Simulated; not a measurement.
# KMg5Sn4, r2SCAN: a self-consistent calculation at fixed positions

Program: an electronic-structure code (development build), plane waves with its own PAW datasets. The cell is a known structure type with other elements put in, at an estimated volume. It was generated, and needn't be a real material.

## Input

Lengths are in Å, energies in eV and positions fractional. Keys for the starting density, mixing and convergence are left out.

```yaml
crystal:
  lattice:
    - [5.048607, 0.0, 0.0]
    - [-2.524304, 4.372223, 0.0]
    - [-2.524304, 1.457408, 11.333459]
  atoms:
    - { symbol: K, position: [0.499, 0.501, 0.497] }
    - { symbol: Mg, position: [0.591, 0.409, 0.773] }
    - { symbol: Mg, position: [0.939, 0.061, 0.817] }
    - { symbol: Sn, position: [0.7673, 0.2327, 0.3019] }
    - { symbol: Sn, position: [0.6785, 0.3215, 0.0355] }
    - { symbol: Mg, position: [0.855, 0.145, 0.565] }
    - { symbol: Sn, position: [0.2213, 0.7787, 0.6639] }
    - { symbol: Mg, position: [0.06, 0.94, 0.18] }
    - { symbol: Sn, position: [0.3137, 0.6863, 0.9411] }
    - { symbol: Mg, position: [0.138, 0.862, 0.414] }
kpoints:
  mp_grid: { grid: [4, 4, 2], shift: [0.5, 0.5, 0.0] }
magnetization:
  spin_polarized: false
scf:
  occupations: { method: gaussian, width: 0.0774 }
  lower_state_search: "off"
hamiltonian:
  pseudopotentials: { kind: paw }
  xc: r2scan
basis:
  ecutwfc: 500
```

## Result

- Free energy: -35327.3681 eV per cell, -3532.7368 eV per atom (its zero depends on the PAW datasets)
- Energy extrapolated to zero smearing: -35327.3590 eV per cell
- Valence electrons: 115
- k-points at the start of the run: 12
- Spin: not polarised

Electrons near each atom are the smooth valence density's integral over a sphere (radii in Å: K 1.40, Mg 1.40, Sn 1.40). The spheres may overlap, only waves up to 11 Å⁻¹ are summed, and the values aren't ionic charges.

| Atom | Electrons |
|---|---|
| K 1 | 8.01 |
| Mg 2 | 8.90 |
| Mg 3 | 8.86 |
| Sn 4 | 12.26 |
| Sn 5 | 12.21 |
| Mg 6 | 8.94 |
| Sn 7 | 12.32 |
| Mg 8 | 8.73 |
| Sn 9 | 12.19 |
| Mg 10 | 8.97 |

Long-wave Fourier components of the smooth valence density, as its integral over the cell times exp(-iG·r), in electrons:

| h k l | d, Å | Re | Im |
|---|---|---|---|
| 0 0 1 | 11.334 | -1.87 | 9.00 |
| 0 0 2 | 5.667 | 1.97 | 3.60 |
| 1 0 0 | 4.337 | 6.44 | 4.56 |
| 1 -1 -1 | 4.337 | 6.44 | -4.58 |
| 0 1 0 | 4.337 | 6.44 | -4.56 |
| 1 0 -1 | 4.234 | -15.5 | 9.42 |
| 1 -1 0 | 4.234 | -15.5 | -9.44 |
| 0 1 1 | 4.234 | -15.5 | -9.42 |
| 1 -1 -2 | 3.888 | 1.24 | 4.80 |
| 1 0 1 | 3.888 | 1.23 | -4.86 |
| 0 1 -1 | 3.888 | 1.23 | 4.86 |
| 0 0 3 | 3.778 | 3.43 | 0.44 |
| 1 -1 1 | 3.678 | -11.1 | 1.74 |
| 1 0 -2 | 3.678 | -11.1 | -1.74 |

This state isn't known to be the ground state.
